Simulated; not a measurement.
# Sr2MoMgBr6, PBE: a self-consistent calculation at fixed positions

Program: an electronic-structure code (development build), plane waves with its own PAW datasets. The cell is a known structure type with other elements put in, at an estimated volume. It was generated, and needn't be a real material.

## Input

Lengths are in Å, energies in eV and positions fractional. Keys for the starting density, mixing and convergence are left out.

```yaml
crystal:
  lattice:
    - [0.00047, 7.075389, 0.0]
    - [7.076076, 0.0, 0.0]
    - [3.535839, 3.536881, -5.033231]
  atoms:
    - { symbol: Sr, position: [0.2477, 0.7505, 0.5028] }
    - { symbol: Sr, position: [0.7523, 0.2495, 0.4972] }
    - { symbol: Mo, position: [0.0, 0.0, 0.0] }
    - { symbol: Mg, position: [0.5, 0.5, 0.0] }
    - { symbol: Br, position: [0.25133, 0.23293, 0.51034] }
    - { symbol: Br, position: [0.74867, 0.76707, 0.48966] }
    - { symbol: Br, position: [0.20984, 0.26875, 0.009] }
    - { symbol: Br, position: [0.79016, 0.73125, 0.991] }
    - { symbol: Br, position: [0.27428, 0.78411, 0.98446] }
    - { symbol: Br, position: [0.72572, 0.21589, 0.01554] }
kpoints:
  mp_grid: { grid: [3, 3, 4], shift: [0.5, 0.5, 0.5] }
magnetization:
  spin_polarized: false
scf:
  occupations: { method: fermi_dirac }
  lower_state_search: "off"
hamiltonian:
  pseudopotentials: { kind: paw }
  xc: pbe
basis:
  ecutwfc: 420
```

## Result

- Free energy: -30675.5273 eV per cell, -3067.5527 eV per atom (its zero depends on the PAW datasets)
- Energy extrapolated to zero smearing: -30675.4644 eV per cell
- Valence electrons: 86
- k-points at the start of the run: 18
- Spin: not polarised

Electrons near each atom are the smooth valence density's integral over a sphere (radii in Å: Sr 1.40, Mo 1.40, Mg 1.40, Br 1.40). The spheres may overlap, only waves up to 11 Å⁻¹ are summed, and the values aren't ionic charges.

| Atom | Electrons |
|---|---|
| Sr 1 | 7.92 |
| Sr 2 | 7.92 |
| Mo 3 | 13.17 |
| Mg 4 | 9.12 |
| Br 5 | 6.26 |
| Br 6 | 6.26 |
| Br 7 | 6.27 |
| Br 8 | 6.27 |
| Br 9 | 6.27 |
| Br 10 | 6.27 |

Long-wave Fourier components of the smooth valence density, as its integral over the cell times exp(-iG·r), in electrons:

| h k l | d, Å | Re | Im |
|---|---|---|---|
| 0 1 0 | 5.790 | 5.38 | 0.00 |
| 1 0 0 | 5.789 | 4.28 | 0.00 |
| 1 0 1 | 5.788 | 5.50 | 0.00 |
| 0 1 1 | 5.788 | 1.61 | 0.00 |
| 0 0 1 | 5.033 | 15.9 | 0.00 |
| 1 1 1 | 5.003 | 15.5 | 0.00 |
| 1 -1 0 | 5.003 | 15.1 | 0.00 |
| 1 1 0 | 3.549 | 19.6 | 0.00 |
| 1 -1 1 | 3.549 | 19.9 | 0.00 |
| 1 -1 -1 | 3.548 | 19.4 | 0.00 |
| 1 1 2 | 3.548 | 19.9 | 0.00 |
| 0 2 1 | 3.538 | 20.7 | 0.00 |
| 2 0 1 | 3.538 | 20.9 | 0.00 |
| 0 1 -1 | 3.032 | 1.45 | 0.00 |

This state isn't known to be the ground state.
